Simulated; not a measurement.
# H4La6, r2SCAN: a self-consistent calculation at fixed positions

Program: an electronic-structure code (development build), plane waves with its own PAW datasets. The cell is a known structure type with other elements put in, at an estimated volume. It was generated, and needn't be a real material.

## Input

Lengths are in Å, energies in eV and positions fractional. Keys for the starting density, mixing and convergence are left out.

```yaml
crystal:
  lattice:
    - [1.248651, 5.482978, 5.131181]
    - [1.248651, -5.482978, 5.131181]
    - [5.738915, 0.0, -5.131181]
  atoms:
    - { symbol: H, position: [0.4302, 0.0404, 0.1253] }
    - { symbol: H, position: [0.9596, 0.5698, 0.3747] }
    - { symbol: H, position: [0.5698, 0.9596, 0.8747] }
    - { symbol: H, position: [0.0404, 0.4302, 0.6253] }
    - { symbol: La, position: [0.5, 0.5, 0.5] }
    - { symbol: La, position: [0.5, 0.5, 0.0] }
    - { symbol: La, position: [0.7404, 0.9568, 0.5034] }
    - { symbol: La, position: [0.0432, 0.2596, 0.9966] }
    - { symbol: La, position: [0.2596, 0.0432, 0.4966] }
    - { symbol: La, position: [0.9568, 0.7404, 0.0034] }
kpoints:
  mp_grid: { grid: [3, 3, 3], shift: [0.0, 0.0, 0.0] }
magnetization:
  spin_polarized: false
scf:
  occupations: { method: fermi_dirac }
  lower_state_search: "off"
hamiltonian:
  pseudopotentials: { kind: paw }
  xc: r2scan
basis:
  ecutwfc: 500
```

## Result

- Free energy: -37643.5736 eV per cell, -3764.3574 eV per atom (its zero depends on the PAW datasets)
- Energy extrapolated to zero smearing: -37643.3308 eV per cell
- Valence electrons: 70
- k-points at the start of the run: 10
- Spin: not polarised

Electrons near each atom are the smooth valence density's integral over a sphere (radii in Å: H 0.66, La 1.40). The spheres may overlap, only waves up to 11 Å⁻¹ are summed, and the values aren't ionic charges.

| Atom | Electrons |
|---|---|
| H 1 | 0.50 |
| H 2 | 0.50 |
| H 3 | 0.50 |
| H 4 | 0.50 |
| La 5 | 8.11 |
| La 6 | 8.11 |
| La 7 | 8.10 |
| La 8 | 8.10 |
| La 9 | 8.10 |
| La 10 | 8.10 |

Long-wave Fourier components of the smooth valence density, as its integral over the cell times exp(-iG·r), in electrons:

| h k l | d, Å | Re | Im |
|---|---|---|---|
| 0 1 0 | 7.099 | -1.57 | 0.00 |
| 1 0 0 | 7.099 | -1.57 | 0.00 |
| 0 1 -1 | 6.128 | -14.8 | 0.00 |
| 1 0 -1 | 6.128 | 14.8 | 0.00 |
| 1 -1 0 | 5.483 | 19.0 | 0.00 |
| 1 1 0 | 4.657 | 0.87 | 0.00 |
| 1 -1 1 | 4.266 | -2.03 | 0.00 |
| 1 -1 -1 | 4.266 | 2.03 | 0.00 |
| 0 1 1 | 4.209 | -9.48 | 0.00 |
| 1 0 1 | 4.209 | 9.48 | 0.00 |
| 0 2 -1 | 3.747 | -17.4 | 0.00 |
| 2 0 -1 | 3.747 | 17.4 | 0.00 |
| 1 1 -2 | 3.695 | 2.87 | 0.00 |
| 0 1 -2 | 3.608 | -0.22 | 0.00 |

This state isn't known to be the ground state.
